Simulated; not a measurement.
# Sn2Rb4Au7, a composed functional: a self-consistent calculation at fixed positions

Program: an electronic-structure code (development build), plane waves with its own PAW datasets. The cell is a slab in vacuum. It was generated, and needn't be a real material.

## Input

Lengths are in Å, energies in eV and positions fractional. Keys for the starting density, mixing and convergence are left out.

```yaml
crystal:
  lattice:
    - [10.717995, 0.0, 0.0]
    - [2.286234, -6.537432, 0.0]
    - [0.0, 0.0, 21.7714562]
  atoms:
    - { symbol: Sn, position: [0.3686, 0.486431, 0.39041945] }
    - { symbol: Sn, position: [0.619674, 0.39488, 0.40848729] }
    - { symbol: Rb, position: [0.387042, 0.998438, 0.48122405] }
    - { symbol: Rb, position: [0.472187, 0.493026, 0.57096795] }
    - { symbol: Au, position: [0.941451, 0.723317, 0.52475138] }
    - { symbol: Au, position: [0.731515, 0.019219, 0.46291893] }
    - { symbol: Au, position: [0.730795, 0.564099, 0.46917827] }
    - { symbol: Au, position: [0.695403, 0.80559, 0.56405919] }
    - { symbol: Au, position: [0.141369, 0.360354, 0.57637473] }
    - { symbol: Au, position: [0.200116, 0.577113, 0.48419803] }
    - { symbol: Au, position: [0.14655, 0.802653, 0.58287135] }
    - { symbol: Rb, position: [0.031749, 0.168783, 0.44616241] }
    - { symbol: Rb, position: [0.869899, 0.266313, 0.60958055] }
kpoints:
  mp_grid: { grid: [2, 3, 1], shift: [0.0, 0.5, 0.0] }
magnetization:
  spin_polarized: false
scf:
  occupations: { method: fermi_dirac }
  lower_state_search: "off"
hamiltonian:
  pseudopotentials: { kind: paw }
  xc:
    exchange: { pbe: { weight: 1.0, kappa: 1.015, mu: 0.1735 } }
    correlation: pbe
efield:
  axis: 3
  dipole_correction: true
basis:
  ecutwfc: 420
```

## Result

- Free energy: -116491.8296 eV per cell, -8960.9100 eV per atom (its zero depends on the PAW datasets)
- Energy extrapolated to zero smearing: -116491.7141 eV per cell
- Valence electrons: 197
- k-points at the start of the run: 4
- Spin: not polarised

Electrons near each atom are the smooth valence density's integral over a sphere (radii in Å: Sn 1.40, Rb 1.40, Au 1.40). The spheres may overlap, only waves up to 11 Å⁻¹ are summed, and the values aren't ionic charges.

| Atom | Electrons |
|---|---|
| Sn 1 | 12.26 |
| Sn 2 | 12.50 |
| Rb 3 | 7.45 |
| Rb 4 | 7.46 |
| Au 5 | 17.81 |
| Au 6 | 17.75 |
| Au 7 | 17.98 |
| Au 8 | 17.86 |
| Au 9 | 17.76 |
| Au 10 | 17.89 |
| Au 11 | 17.79 |
| Rb 12 | 7.44 |
| Rb 13 | 7.45 |

Long-wave Fourier components of the smooth valence density, as its integral over the cell times exp(-iG·r), in electrons:

| h k l | d, Å | Re | Im |
|---|---|---|---|
| 0 0 1 | 21.771 | -179 | 7.59 |
| 0 0 2 | 10.886 | 131 | -13.1 |
| 1 0 0 | 10.117 | 15.4 | 10.7 |
| 1 0 1 | 9.175 | -9.12 | 8.69 |
| 1 0 -1 | 9.175 | -22.1 | -32.0 |
| 1 0 2 | 7.411 | 2.94 | -18.5 |
| 1 0 -2 | 7.411 | 28.7 | 46.4 |
| 0 0 3 | 7.257 | -70.3 | 14.7 |
| 1 1 0 | 6.567 | -0.23 | 30.9 |
| 0 1 0 | 6.537 | -35.3 | 26.3 |
| 1 1 1 | 6.287 | 7.39 | -41.7 |
| 1 1 -1 | 6.287 | 1.35 | -16.3 |
| 0 1 1 | 6.261 | 18.7 | -19.6 |
| 0 1 -1 | 6.261 | 41.4 | -34.9 |

This state isn't known to be the ground state.
